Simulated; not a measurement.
# Cr2O2Hg, a composed functional +U: a self-consistent calculation at fixed positions

Program: an electronic-structure code (development build), plane waves with its own PAW datasets. The cell is a known structure type with other elements put in, then strained and with its atoms displaced. It was generated, and needn't be a real material.

## Input

Lengths are in Å, energies in eV and positions fractional. Keys for the starting density, mixing and convergence are left out.

```yaml
crystal:
  lattice:
    - [-0.000422, 3.299346, 0.019713]
    - [3.324461, -0.000422, 0.070257]
    - [1.525204, 1.611073, -5.896141]
  atoms:
    - { symbol: Cr, position: [0.329733, 0.321806, 0.349331] }
    - { symbol: Cr, position: [0.673779, 0.682051, 0.648153] }
    - { symbol: O, position: [0.133611, 0.149977, 0.713701] }
    - { symbol: O, position: [0.849847, 0.843358, 0.298622] }
    - { symbol: Hg, position: [0.005082, 0.008727, 0.996055] }
kpoints:
  mp_grid: { grid: [6, 6, 3], shift: [0.5, 0.0, 0.0] }
magnetization:
  spin_polarized: false
scf:
  occupations: { method: fermi_dirac }
  lower_state_search: "off"
hamiltonian:
  pseudopotentials: { kind: paw }
  xc: { exchange: r2scan, correlation: pbesol }
  hubbard:
    projectors: all-electron-ortho-atomic
    sites: [{ species: Cr, l: d, u_eff: 6.91 }]
basis:
  ecutwfc: 500
```

## Result

- Free energy: -21737.3942 eV per cell, -4347.4788 eV per atom (its zero depends on the PAW datasets)
- Energy extrapolated to zero smearing: -21737.3696 eV per cell
- Valence electrons: 60
- k-points at the start of the run: 54
- Spin: not polarised

Electrons near each atom are the smooth valence density's integral over a sphere (radii in Å: Cr 1.40, O 0.95, Hg 1.40). The spheres may overlap, only waves up to 11 Å⁻¹ are summed, and the values aren't ionic charges.

| Atom | Electrons |
|---|---|
| Cr 1 | 12.96 |
| Cr 2 | 13.03 |
| O 3 | 6.06 |
| O 4 | 5.92 |
| Hg 5 | 19.97 |

Eigenvalues of the Hubbard occupation matrices (for one spin):

- Cr 1 3d: 0.07 0.10 0.19 0.99 1.00
- Cr 2 3d: 0.06 0.10 0.22 0.99 1.00

Long-wave Fourier components of the smooth valence density, as its integral over the cell times exp(-iG·r), in electrons:

| h k l | d, Å | Re | Im |
|---|---|---|---|
| 0 0 1 | 5.937 | -0.07 | 0.42 |
| 0 1 0 | 3.236 | 10.2 | -0.46 |
| 1 0 0 | 3.189 | 9.71 | -0.03 |
| 1 0 1 | 3.169 | 9.99 | 0.02 |
| 0 1 1 | 3.163 | 9.60 | -0.49 |
| 0 0 2 | 2.968 | -0.69 | 1.09 |
| 0 1 -1 | 2.602 | 19.9 | -1.64 |
| 1 0 -1 | 2.550 | 19.9 | -1.65 |
| 1 0 2 | 2.519 | 19.4 | 0.50 |
| 0 1 2 | 2.491 | 19.5 | 0.36 |
| 1 -1 0 | 2.342 | 32.4 | 0.47 |
| 1 1 1 | 2.340 | 32.3 | -0.59 |
| 1 1 0 | 2.207 | -1.84 | -0.74 |
| 1 -1 1 | 2.195 | -2.66 | 0.38 |

This state isn't known to be the ground state.
